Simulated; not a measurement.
# Sc2Ga2, r2SCAN: a self-consistent calculation at fixed positions

Program: an electronic-structure code (development build), plane waves with its own PAW datasets. The cell matches entry 2310243 of the Crystallography Open Database, at 1.032 times its volume per atom.

## Input

Lengths are in Å, energies in eV and positions fractional. Keys for the starting density, mixing and convergence are left out.

```yaml
crystal:
  lattice:
    - [4.065135, 0.0, 0.0]
    - [2.032567, -5.157223, 0.0]
    - [0.0, 0.0, -3.936773]
  atoms:
    - { symbol: Sc, position: [0.138, 0.724, 0.75] }
    - { symbol: Sc, position: [0.862, 0.276, 0.25] }
    - { symbol: Ga, position: [0.417, 0.166, 0.75] }
    - { symbol: Ga, position: [0.583, 0.834, 0.25] }
kpoints:
  mp_grid: { grid: [5, 4, 5], shift: [0.5, 0.0, 0.5] }
magnetization:
  spin_polarized: false
scf:
  occupations: { method: fermi_dirac }
  lower_state_search: "off"
hamiltonian:
  pseudopotentials: { kind: paw }
  xc: r2scan
basis:
  ecutwfc: 500
```

## Result

- Free energy: -11864.5209 eV per cell, -2966.1302 eV per atom (its zero depends on the PAW datasets)
- Energy extrapolated to zero smearing: -11864.4720 eV per cell
- Valence electrons: 48
- k-points at the start of the run: 33
- Spin: not polarised

Electrons near each atom are the smooth valence density's integral over a sphere (radii in Å: Sc 1.40, Ga 1.40). The spheres may overlap, only waves up to 11 Å⁻¹ are summed, and the values aren't ionic charges.

| Atom | Electrons |
|---|---|
| Sc 1 | 9.36 |
| Sc 2 | 9.36 |
| Ga 3 | 12.24 |
| Ga 4 | 12.24 |

Long-wave Fourier components of the smooth valence density, as its integral over the cell times exp(-iG·r), in electrons:

| h k l | d, Å | Re | Im |
|---|---|---|---|
| 0 1 0 | 5.157 | 8.58 | 0.00 |
| 1 0 0 | 3.782 | -8.04 | 0.00 |
| 1 1 0 | 3.782 | -8.04 | 0.00 |
| 0 1 1 | 3.129 | 3.46 | 0.00 |
| 0 1 -1 | 3.129 | -3.46 | 0.00 |
| 1 0 1 | 2.727 | 17.3 | 0.00 |
| 1 0 -1 | 2.727 | -17.3 | 0.00 |
| 1 1 1 | 2.727 | -17.3 | 0.00 |
| 1 1 -1 | 2.727 | 17.3 | 0.00 |
| 1 2 0 | 2.625 | -9.52 | 0.00 |
| 1 -1 0 | 2.625 | -9.52 | 0.00 |
| 0 2 0 | 2.579 | -18.6 | 0.00 |
| 1 2 1 | 2.184 | -19.4 | 0.00 |
| 1 2 -1 | 2.184 | 19.4 | 0.00 |

This state isn't known to be the ground state.
